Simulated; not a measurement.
# Ge2Si6, PBE: a self-consistent calculation at fixed positions

Program: an electronic-structure code (development build), plane waves with its own PAW datasets. The cell is a known structure type with other elements put in, at an estimated volume. It was generated, and needn't be a real material.

## Input

Lengths are in Å, energies in eV and positions fractional. Keys for the starting density, mixing and convergence are left out.

```yaml
crystal:
  lattice:
    - [3.458965, 1.997035, 3.24865]
    - [-3.458965, 1.997035, 3.24865]
    - [0.0, -3.99407, 3.24865]
  atoms:
    - { symbol: Ge, position: [0.269, 0.269, 0.269] }
    - { symbol: Ge, position: [0.731, 0.731, 0.731] }
    - { symbol: Si, position: [0.797, 0.252, 0.797] }
    - { symbol: Si, position: [0.797, 0.797, 0.252] }
    - { symbol: Si, position: [0.252, 0.797, 0.797] }
    - { symbol: Si, position: [0.203, 0.748, 0.203] }
    - { symbol: Si, position: [0.748, 0.203, 0.203] }
    - { symbol: Si, position: [0.203, 0.203, 0.748] }
kpoints:
  mp_grid: { grid: [4, 4, 4], shift: [0.0, 0.0, 0.0] }
magnetization:
  spin_polarized: false
scf:
  occupations: { method: fermi_dirac }
  lower_state_search: "off"
hamiltonian:
  pseudopotentials: { kind: paw }
  xc: pbe
basis:
  ecutwfc: 420
```

## Result

- Free energy: -12397.6852 eV per cell, -1549.7107 eV per atom (its zero depends on the PAW datasets)
- Energy extrapolated to zero smearing: -12397.6105 eV per cell
- Valence electrons: 52
- k-points at the start of the run: 13
- Spin: not polarised

Electrons near each atom are the smooth valence density's integral over a sphere (radii in Å: Ge 1.40, Si 1.40). The spheres may overlap, only waves up to 11 Å⁻¹ are summed, and the values aren't ionic charges.

| Atom | Electrons |
|---|---|
| Ge 1 | 13.02 |
| Ge 2 | 13.02 |
| Si 3 | 3.82 |
| Si 4 | 3.82 |
| Si 5 | 3.82 |
| Si 6 | 3.82 |
| Si 7 | 3.82 |
| Si 8 | 3.82 |

Long-wave Fourier components of the smooth valence density, as its integral over the cell times exp(-iG·r), in electrons:

| h k l | d, Å | Re | Im |
|---|---|---|---|
| 0 0 1 | 5.104 | 0.13 | 0.00 |
| 0 1 0 | 5.104 | 0.13 | 0.00 |
| 1 0 0 | 5.104 | 0.13 | 0.00 |
| 0 1 1 | 3.780 | -17.1 | 0.00 |
| 1 0 1 | 3.780 | -17.1 | 0.00 |
| 1 1 0 | 3.780 | -17.1 | 0.00 |
| 1 0 -1 | 3.459 | 18.0 | 0.00 |
| 0 1 -1 | 3.459 | 18.0 | 0.00 |
| 1 -1 0 | 3.459 | 18.0 | 0.00 |
| 1 1 1 | 3.249 | 12.1 | 0.00 |
| 1 1 -1 | 2.863 | -3.51 | 0.00 |
| 1 -1 1 | 2.863 | -3.51 | 0.00 |
| 1 -1 -1 | 2.863 | -3.51 | 0.00 |
| 0 0 2 | 2.552 | -20.0 | 0.00 |

This state isn't known to be the ground state.
